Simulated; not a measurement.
# CsErS2, r2SCAN: a self-consistent calculation at fixed positions

Program: an electronic-structure code (development build), plane waves with its own PAW datasets. The cell is a slab in vacuum. It was generated, and needn't be a real material.

## Input

Lengths are in Å, energies in eV and positions fractional. Keys for the starting density, mixing and convergence are left out.

```yaml
crystal:
  lattice:
    - [4.115029, 0.0, 0.0]
    - [2.015802, -3.601921, 0.0]
    - [0.0, 0.0, 20.272069]
  atoms:
    - { symbol: Cs, position: [0.696392, 0.695117, 0.317358] }
    - { symbol: Er, position: [0.437023, 0.345144, 0.135034] }
    - { symbol: S, position: [0.05338, 0.046362, 0.206016] }
    - { symbol: S, position: [0.727483, 0.697134, 0.058688] }
kpoints:
  mp_grid: { grid: [5, 5, 1], shift: [0.0, 0.5, 0.0] }
magnetization:
  spin_polarized: false
scf:
  occupations: { method: cold, width: 0.174 }
  lower_state_search: standard
hamiltonian:
  pseudopotentials: { kind: paw }
  xc: r2scan
basis:
  ecutwfc: 500
```

## Result

- Free energy: -19599.7727 eV per cell, -4899.9432 eV per atom (its zero depends on the PAW datasets)
- Energy extrapolated to zero smearing: -19599.7374 eV per cell
- Valence electrons: 43
- k-points at the start of the run: 13
- Spin: not polarised

Electrons near each atom are the smooth valence density's integral over a sphere (radii in Å: Cs 1.40, Er 1.40, S 1.32). The spheres may overlap, only waves up to 11 Å⁻¹ are summed, and the values aren't ionic charges.

| Atom | Electrons |
|---|---|
| Cs 1 | 6.70 |
| Er 2 | 19.85 |
| S 3 | 5.40 |
| S 4 | 5.18 |

Long-wave Fourier components of the smooth valence density, as the integral over the cell of the density times exp(-iG·r), in electrons:

| h k l | d, Å | Re | Im |
|---|---|---|---|
| 0 0 1 | 20.272 | 18.1 | -32.0 |
| 0 0 2 | 10.136 | -8.56 | -21.6 |
| 0 0 3 | 6.757 | -11.2 | -9.97 |
| 0 0 4 | 5.068 | -15.9 | -1.62 |
| 0 0 5 | 4.054 | -8.91 | 13.1 |
| 0 1 0 | 3.602 | -8.11 | -7.14 |
| 1 0 0 | 3.591 | -13.2 | -0.04 |
| 1 1 0 | 3.555 | -0.12 | 9.44 |
| 0 1 1 | 3.546 | -11.7 | -2.40 |
| 0 1 -1 | 3.546 | 0.74 | -12.7 |
| 1 0 1 | 3.536 | -9.71 | 6.42 |
| 1 0 -1 | 3.536 | -7.68 | -12.0 |
| 1 1 1 | 3.502 | 8.21 | 8.10 |
| 1 1 -1 | 3.502 | -5.51 | 10.5 |

This state isn't known to be the ground state. Spin polarisation was switched off, and a magnetic state may lie much lower.
